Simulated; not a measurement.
# Ni8Ta4, PBE: a self-consistent calculation at fixed positions

Program: an electronic-structure code (development build), plane waves with its own PAW datasets. The cell is a slab in vacuum. It was generated, and needn't be a real material.

## Input

Lengths are in Å, energies in eV and positions fractional. Keys for the starting density, mixing and convergence are left out.

```yaml
crystal:
  lattice:
    - [4.530776, 0.0, 0.0]
    - [1.101477, -2.933136, 0.0]
    - [0.0, 0.0, 23.953361]
  atoms:
    - { symbol: Ni, position: [0.460984, 0.23324, 0.057007] }
    - { symbol: Ni, position: [0.728419, 0.155418, 0.18476] }
    - { symbol: Ni, position: [0.006122, 0.979322, 0.301804] }
    - { symbol: Ni, position: [0.306612, 0.771242, 0.423324] }
    - { symbol: Ni, position: [0.922472, 0.556129, 0.097939] }
    - { symbol: Ni, position: [0.171832, 0.406277, 0.221294] }
    - { symbol: Ni, position: [0.436327, 0.298295, 0.335991] }
    - { symbol: Ni, position: [0.70523, 0.093358, 0.460148] }
    - { symbol: Ta, position: [0.010461, 0.946987, 0.022151] }
    - { symbol: Ta, position: [0.321727, 0.773975, 0.143023] }
    - { symbol: Ta, position: [0.554826, 0.73454, 0.266186] }
    - { symbol: Ta, position: [0.838949, 0.524667, 0.377679] }
kpoints:
  mp_grid: { grid: [4, 6, 1], shift: [0.5, 0.0, 0.0] }
magnetization:
  spin_polarized: false
scf:
  occupations: { method: fermi_dirac }
  lower_state_search: "off"
hamiltonian:
  pseudopotentials: { kind: paw }
  xc: pbe
basis:
  ecutwfc: 420
```

## Result

- Free energy: -86444.4377 eV per cell, -7203.7031 eV per atom (its zero depends on the PAW datasets)
- Energy extrapolated to zero smearing: -86444.2813 eV per cell
- Valence electrons: 196
- k-points at the start of the run: 12
- Spin: not polarised

Electrons near each atom are the smooth valence density's integral over a sphere (radii in Å: Ni 1.38, Ta 1.40). The spheres may overlap, only waves up to 11 Å⁻¹ are summed, and the values aren't ionic charges.

| Atom | Electrons |
|---|---|
| Ni 1 | 17.89 |
| Ni 2 | 18.02 |
| Ni 3 | 18.21 |
| Ni 4 | 17.65 |
| Ni 5 | 18.17 |
| Ni 6 | 18.15 |
| Ni 7 | 18.38 |
| Ni 8 | 17.44 |
| Ta 9 | 11.18 |
| Ta 10 | 11.39 |
| Ta 11 | 11.60 |
| Ta 12 | 11.40 |

Long-wave Fourier components of the smooth valence density, as the integral over the cell of the density times exp(-iG·r), in electrons:

| h k l | d, Å | Re | Im |
|---|---|---|---|
| 0 0 1 | 23.953 | 3.75 | -129 |
| 0 0 2 | 11.977 | -8.76 | 1.26 |
| 0 0 3 | 7.984 | 6.57 | -38.5 |
| 0 0 4 | 5.988 | -2.42 | -4.17 |
| 0 0 5 | 4.791 | -0.56 | -28.8 |
| 1 0 0 | 4.242 | -3.48 | 0.77 |
| 1 0 1 | 4.177 | 9.13 | -3.34 |
| 1 0 -1 | 4.177 | 15.9 | -3.58 |
| 1 0 2 | 3.998 | -1.89 | -1.16 |
| 1 0 -2 | 3.998 | -12.3 | 17.7 |
| 0 0 6 | 3.992 | -6.39 | 0.27 |
| 1 0 3 | 3.746 | 6.12 | -4.11 |
| 1 0 -3 | 3.746 | -3.80 | -24.0 |
| 1 0 4 | 3.461 | -3.08 | -4.72 |

This state isn't known to be the ground state. Spin polarisation was switched off, and a magnetic state may lie much lower.
